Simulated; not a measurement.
# CdOs3N, a composed functional: a self-consistent calculation at fixed positions

Program: an electronic-structure code (development build), plane waves with its own PAW datasets. The cell is a known structure type with other elements put in, at an estimated volume. It was generated, and needn't be a real material.

## Input

Lengths are in Å, energies in eV and positions fractional. Keys for the starting density, mixing and convergence are left out.

```yaml
crystal:
  lattice:
    - [3.971657, 0.0, 0.0]
    - [0.0, 3.971657, 0.0]
    - [0.0, 0.0, 3.971657]
  atoms:
    - { symbol: Cd, position: [0.0, 0.0, 0.0] }
    - { symbol: Os, position: [0.0, 0.5, 0.5] }
    - { symbol: Os, position: [0.5, 0.0, 0.5] }
    - { symbol: Os, position: [0.5, 0.5, 0.0] }
    - { symbol: "N", position: [0.5, 0.5, 0.5] }
kpoints:
  mp_grid: { grid: [3, 3, 3], shift: [0, 0, 0] }
magnetization:
  spin_polarized: false
scf:
  occupations: { method: fermi_dirac }
hamiltonian:
  pseudopotentials: { kind: paw }
  xc: { exchange: pbe, correlation: pbe, exx: { coeff: 0.07 } }
basis:
  ecutwfc: 420
```

## Result

The hybrid ran on the mesh above. Its free energy and density were then corrected to a 5×5×5 mesh, by adding the change that a PBE run showed between the two meshes.

- Free energy: -42787.2400 eV per cell, -8557.4480 eV per atom (its zero depends on the PAW datasets)
- Valence electrons: 73
- k-points at the start of the run: 4
- Spin: not polarised

Electrons near each atom are the smooth valence density's integral over a sphere (radii in Å: Cd 1.40, Os 1.40, N 1.02). The spheres may overlap, only waves up to 11 Å⁻¹ are summed, and the values aren't ionic charges.

| Atom | Electrons |
|---|---|
| Cd 1 | 19.23 |
| Os 2 | 15.38 |
| Os 3 | 15.38 |
| Os 4 | 15.38 |
| N 5 | 5.58 |

Long-wave Fourier components of the smooth valence density, as its integral over the cell times exp(-iG·r), in electrons:

| h k l | d, Å | Re | Im |
|---|---|---|---|
| 0 0 1 | 3.972 | 0.55 | 0.00 |
| 0 1 0 | 3.972 | 0.55 | 0.00 |
| 1 0 0 | 3.972 | 0.55 | 0.00 |
| 0 1 1 | 2.808 | 7.36 | 0.00 |
| 0 1 -1 | 2.808 | 7.36 | 0.00 |
| 1 0 1 | 2.808 | 7.36 | 0.00 |
| 1 0 -1 | 2.808 | 7.36 | 0.00 |
| 1 1 0 | 2.808 | 7.36 | 0.00 |
| 1 -1 0 | 2.808 | 7.36 | 0.00 |
| 1 1 1 | 2.293 | 27.6 | 0.00 |
| 1 1 -1 | 2.293 | 27.6 | 0.00 |
| 1 -1 1 | 2.293 | 27.6 | 0.00 |
| 1 -1 -1 | 2.293 | 27.6 | 0.00 |
| 0 0 2 | 1.986 | 26.3 | 0.00 |

This state isn't known to be the ground state.
